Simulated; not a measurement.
# Ni2Mn2, PBE: a self-consistent calculation at fixed positions

Program: an electronic-structure code (development build), plane waves with its own PAW datasets. The cell is strained, with displaced atoms. It was generated, and needn't be a real material.

## Input

Lengths are in Å, energies in eV and positions fractional. Keys for the starting density, mixing and convergence are left out.

```yaml
crystal:
  lattice:
    - [5.196133, 0.052902, 0.036918]
    - [0.026451, 2.623092, 0.006539]
    - [0.024683, 0.008744, 3.460899]
  atoms:
    - { symbol: Ni, position: [0.249439, 0.498046, 0.527234] }
    - { symbol: Ni, position: [0.731113, 0.49249, 0.514309] }
    - { symbol: Mn, position: [0.000725, 0.95101, 0.02425] }
    - { symbol: Mn, position: [0.491686, 0.027499, 0.007338] }
kpoints:
  mp_grid: { grid: [4, 7, 5], shift: [0.0, 0.5, 0.5] }
magnetization:
  spin_polarized: false
scf:
  occupations: { method: fermi_dirac }
  lower_state_search: "off"
hamiltonian:
  pseudopotentials: { kind: paw }
  xc: pbe
basis:
  ecutwfc: 420
```

## Result

- Free energy: -19476.2528 eV per cell, -4869.0632 eV per atom (its zero depends on the PAW datasets)
- Energy extrapolated to zero smearing: -19476.1119 eV per cell
- Valence electrons: 66
- k-points at the start of the run: 71
- Spin: not polarised

Electrons near each atom are the smooth valence density's integral over a sphere (radii in Å: Ni 1.38, Mn 1.40). The spheres may overlap, only waves up to 11 Å⁻¹ are summed, and the values aren't ionic charges.

| Atom | Electrons |
|---|---|
| Ni 1 | 17.95 |
| Ni 2 | 17.89 |
| Mn 3 | 14.72 |
| Mn 4 | 14.82 |

Long-wave Fourier components of the smooth valence density, as the integral over the cell of the density times exp(-iG·r), in electrons:

| h k l | d, Å | Re | Im |
|---|---|---|---|
| 1 0 0 | 5.195 | -1.85 | -0.86 |
| 0 0 1 | 3.461 | -6.27 | 1.54 |
| 1 0 1 | 2.899 | 2.49 | -1.84 |
| 1 0 -1 | 2.861 | 0.38 | 0.58 |
| 0 1 0 | 2.623 | -6.94 | 0.49 |
| 2 0 0 | 2.598 | -6.07 | -2.16 |
| 1 1 0 | 2.361 | 1.44 | 3.80 |
| 1 -1 0 | 2.322 | 0.74 | -4.52 |
| 0 1 1 | 2.095 | 36.8 | -2.66 |
| 2 0 1 | 2.092 | 36.8 | -0.97 |
| 0 1 -1 | 2.085 | 35.9 | 5.90 |
| 2 0 -1 | 2.063 | 35.8 | 7.58 |
| 1 1 1 | 1.960 | -2.35 | 2.38 |
| 1 1 -1 | 1.940 | -1.39 | 3.53 |

This state isn't known to be the ground state. Spin polarisation was switched off, and a magnetic state may lie much lower.
